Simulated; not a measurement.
# Ni2SrSb2, a composed functional: a self-consistent calculation at fixed positions

Program: an electronic-structure code (development build), plane waves with its own PAW datasets. The cell is strained, with displaced atoms. It was generated, and needn't be a real material.

## Input

Lengths are in Å, energies in eV and positions fractional. Keys for the starting density, mixing and convergence are left out.

```yaml
crystal:
  lattice:
    - [0.042378, 4.300971, 0.035096]
    - [4.332164, 0.042378, -0.036701]
    - [2.231607, 2.129278, -5.567366]
  atoms:
    - { symbol: Ni, position: [0.788849, 0.281721, 0.488628] }
    - { symbol: Ni, position: [0.306875, 0.736496, 0.4938] }
    - { symbol: Sr, position: [0.00146, 0.979472, 0.008842] }
    - { symbol: Sb, position: [0.352665, 0.322177, 0.22919] }
    - { symbol: Sb, position: [0.589622, 0.655863, 0.733174] }
kpoints:
  mp_grid: { grid: [3, 3, 2], shift: [0, 0, 0] }
magnetization:
  spin_polarized: false
scf:
  occupations: { method: fermi_dirac }
hamiltonian:
  pseudopotentials: { kind: paw }
  xc: { exchange: pbe, correlation: pbe, exx: { coeff: 0.1 } }
basis:
  ecutwfc: 420
```

## Result

The hybrid ran on the mesh above. Its free energy and density were then corrected to a 5×5×3 mesh, by adding the change that a PBE run showed between the two meshes.

- Free energy: -28196.0357 eV per cell, -5639.2071 eV per atom (its zero depends on the PAW datasets)
- Valence electrons: 76
- k-points at the start of the run: 10
- Spin: not polarised

Electrons near each atom are the smooth valence density's integral over a sphere (radii in Å: Ni 1.38, Sr 1.40, Sb 1.40). The spheres may overlap, only waves up to 11 Å⁻¹ are summed, and the values aren't ionic charges.

| Atom | Electrons |
|---|---|
| Ni 1 | 17.67 |
| Ni 2 | 17.88 |
| Sr 3 | 8.12 |
| Sb 4 | 13.34 |
| Sb 5 | 13.45 |

Long-wave Fourier components of the smooth valence density, as the integral over the cell of the density times exp(-iG·r), in electrons:

| h k l | d, Å | Re | Im |
|---|---|---|---|
| 0 0 1 | 5.565 | -25.1 | -2.22 |
| 0 1 1 | 4.059 | -8.70 | -3.10 |
| 1 0 0 | 4.033 | -11.2 | -2.44 |
| 0 1 0 | 4.014 | -9.03 | 0.29 |
| 1 0 1 | 3.990 | -5.90 | -5.32 |
| 1 1 1 | 3.082 | -5.18 | 15.0 |
| 1 -1 0 | 3.022 | -4.62 | 7.81 |
| 0 1 2 | 2.841 | 9.09 | 2.36 |
| 1 0 -1 | 2.832 | 16.5 | 0.55 |
| 0 1 -1 | 2.795 | 22.6 | -0.41 |
| 1 0 2 | 2.787 | 12.7 | 4.80 |
| 0 0 2 | 2.783 | 14.0 | -1.52 |
| 1 1 2 | 2.697 | 32.5 | -4.53 |
| 1 1 0 | 2.696 | 24.6 | -9.49 |

This state isn't known to be the ground state. Spin polarisation was switched off, and a magnetic state may lie much lower.
